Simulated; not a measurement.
# Se4Y4Cl4, a composed functional: a self-consistent calculation at fixed positions

Program: an electronic-structure code (development build), plane waves with its own PAW datasets. The cell is a known structure type with other elements put in, at an estimated volume. It was generated, and needn't be a real material.

## Input

Lengths are in Å, energies in eV and positions fractional. Keys for the starting density, mixing and convergence are left out.

```yaml
crystal:
  lattice:
    - [10.818117, 0.0, 0.0]
    - [0.0, 6.891201, 0.0]
    - [0.0, 0.0, 4.452978]
  atoms:
    - { symbol: Se, position: [0.4216, 0.2332, 0.25] }
    - { symbol: Se, position: [0.5784, 0.7668, 0.75] }
    - { symbol: Se, position: [0.9216, 0.2668, 0.25] }
    - { symbol: Se, position: [0.0784, 0.7332, 0.75] }
    - { symbol: "Y", position: [0.1647, 0.0328, 0.25] }
    - { symbol: "Y", position: [0.8353, 0.9672, 0.75] }
    - { symbol: "Y", position: [0.6647, 0.4672, 0.25] }
    - { symbol: "Y", position: [0.3353, 0.5328, 0.75] }
    - { symbol: Cl, position: [0.469, 0.096, 0.75] }
    - { symbol: Cl, position: [0.531, 0.904, 0.25] }
    - { symbol: Cl, position: [0.969, 0.404, 0.75] }
    - { symbol: Cl, position: [0.031, 0.596, 0.25] }
kpoints:
  mp_grid: { grid: [2, 3, 4], shift: [0.5, 0.5, 0.5] }
magnetization:
  spin_polarized: false
scf:
  occupations: { method: gaussian, width: 0.1236 }
  lower_state_search: "off"
hamiltonian:
  pseudopotentials: { kind: paw }
  xc: { exchange: pbe, correlation: pbe }
total_charge: -2
basis:
  ecutwfc: 420
```

## Result

- Free energy: -41572.0706 eV per cell, -3464.3392 eV per atom (its zero depends on the PAW datasets)
- Energy extrapolated to zero smearing: -41571.9973 eV per cell
- Valence electrons: 138
- k-points at the start of the run: 4
- Spin: not polarised

Electrons near each atom are the smooth valence density's integral over a sphere (radii in Å: Se 1.40, Y 1.40, Cl 1.28). The spheres may overlap, only waves up to 11 Å⁻¹ are summed, and the values aren't ionic charges.

| Atom | Electrons |
|---|---|
| Se 1 | 15.14 |
| Se 2 | 15.14 |
| Se 3 | 15.14 |
| Se 4 | 15.14 |
| Y 5 | 8.78 |
| Y 6 | 8.78 |
| Y 7 | 8.78 |
| Y 8 | 8.78 |
| Cl 9 | 6.39 |
| Cl 10 | 6.39 |
| Cl 11 | 6.39 |
| Cl 12 | 6.39 |

Long-wave Fourier components of the smooth valence density, as its integral over the cell times exp(-iG·r), in electrons:

| h k l | d, Å | Re | Im |
|---|---|---|---|
| 1 1 0 | 5.812 | -6.90 | 0.00 |
| 1 -1 0 | 5.812 | -6.90 | 0.00 |
| 2 0 0 | 5.409 | 36.2 | 0.00 |
| 2 1 0 | 4.255 | 42.5 | 0.00 |
| 2 -1 0 | 4.255 | -42.5 | 0.00 |
| 0 1 1 | 3.740 | -43.9 | 0.00 |
| 0 1 -1 | 3.740 | 43.9 | 0.00 |
| 1 1 1 | 3.535 | -20.1 | 0.00 |
| 1 1 -1 | 3.535 | 20.1 | 0.00 |
| 1 -1 1 | 3.535 | -20.1 | 0.00 |
| 1 -1 -1 | 3.535 | 20.1 | 0.00 |
| 0 2 0 | 3.446 | -18.5 | 0.00 |
| 2 0 1 | 3.438 | 12.1 | 0.00 |
| 2 0 -1 | 3.438 | -12.1 | 0.00 |

This state isn't known to be the ground state.
